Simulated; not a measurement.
# Bi4S3Se, PBE: a self-consistent calculation at fixed positions

Program: an electronic-structure code (development build), plane waves with its own PAW datasets. The cell is a crystal's, with a point defect. It was generated, and needn't be a real material.

## Input

Lengths are in Å, energies in eV and positions fractional. Keys for the starting density, mixing and convergence are left out.

```yaml
crystal:
  lattice:
    - [2.171103, 3.819354, 0.000253]
    - [-1.934909, 3.682987, -0.170795]
    - [0.459694, -2.81072, 13.274394]
  atoms:
    - { symbol: Bi, position: [0.143751, 0.142292, 0.430523] }
    - { symbol: Bi, position: [0.85564, 0.868846, 0.578865] }
    - { symbol: Bi, position: [0.285954, 0.297432, 0.860302] }
    - { symbol: Bi, position: [0.723509, 0.718566, 0.134353] }
    - { symbol: S, position: [0.008572, 0.993747, 0.996452] }
    - { symbol: S, position: [0.429249, 0.423724, 0.277376] }
    - { symbol: S, position: [0.566836, 0.581264, 0.72109] }
    - { symbol: Se, position: [0.102053, 0.178005, 0.240693] }
kpoints:
  mp_grid: { grid: [5, 5, 2], shift: [0.0, 0.0, 0.5] }
magnetization:
  spin_polarized: false
scf:
  occupations: { method: fermi_dirac, width: 0.0105 }
  lower_state_search: "off"
hamiltonian:
  pseudopotentials: { kind: paw }
  xc: pbe
total_charge: 2
basis:
  ecutwfc: 420
```

## Result

- Free energy: -57778.9889 eV per cell, -7222.3736 eV per atom (its zero depends on the PAW datasets)
- Energy extrapolated to zero smearing: -57778.9881 eV per cell
- Valence electrons: 92
- k-points at the start of the run: 25
- Spin: not polarised

Electrons near each atom are the smooth valence density's integral over a sphere (radii in Å: Bi 1.40, S 1.32, Se 1.40). The spheres may overlap, only waves up to 11 Å⁻¹ are summed, and the values aren't ionic charges.

| Atom | Electrons |
|---|---|
| Bi 1 | 12.75 |
| Bi 2 | 12.58 |
| Bi 3 | 12.40 |
| Bi 4 | 12.66 |
| S 5 | 5.09 |
| S 6 | 5.45 |
| S 7 | 5.03 |
| Se 8 | 15.40 |

Long-wave Fourier components of the smooth valence density, as its integral over the cell times exp(-iG·r), in electrons:

| h k l | d, Å | Re | Im |
|---|---|---|---|
| 0 0 1 | 13.171 | -2.34 | -14.4 |
| 0 0 2 | 6.586 | -7.41 | -2.60 |
| 0 0 3 | 4.391 | -15.8 | 12.4 |
| 1 1 -1 | 3.743 | 15.8 | -2.66 |
| 1 0 0 | 3.696 | 14.9 | -7.34 |
| 1 1 0 | 3.643 | -15.1 | -10.5 |
| 1 0 -1 | 3.598 | -4.84 | 9.61 |
| 1 1 -2 | 3.559 | -1.36 | 9.55 |
| 1 0 1 | 3.521 | -10.2 | -9.70 |
| 0 1 -1 | 3.495 | -2.26 | 5.70 |
| 0 1 0 | 3.448 | 10.1 | -10.5 |
| 1 1 1 | 3.318 | -24.5 | 2.82 |
| 0 1 -2 | 3.312 | -16.3 | 11.9 |
| 0 0 4 | 3.293 | -2.46 | 2.65 |

This state isn't known to be the ground state.
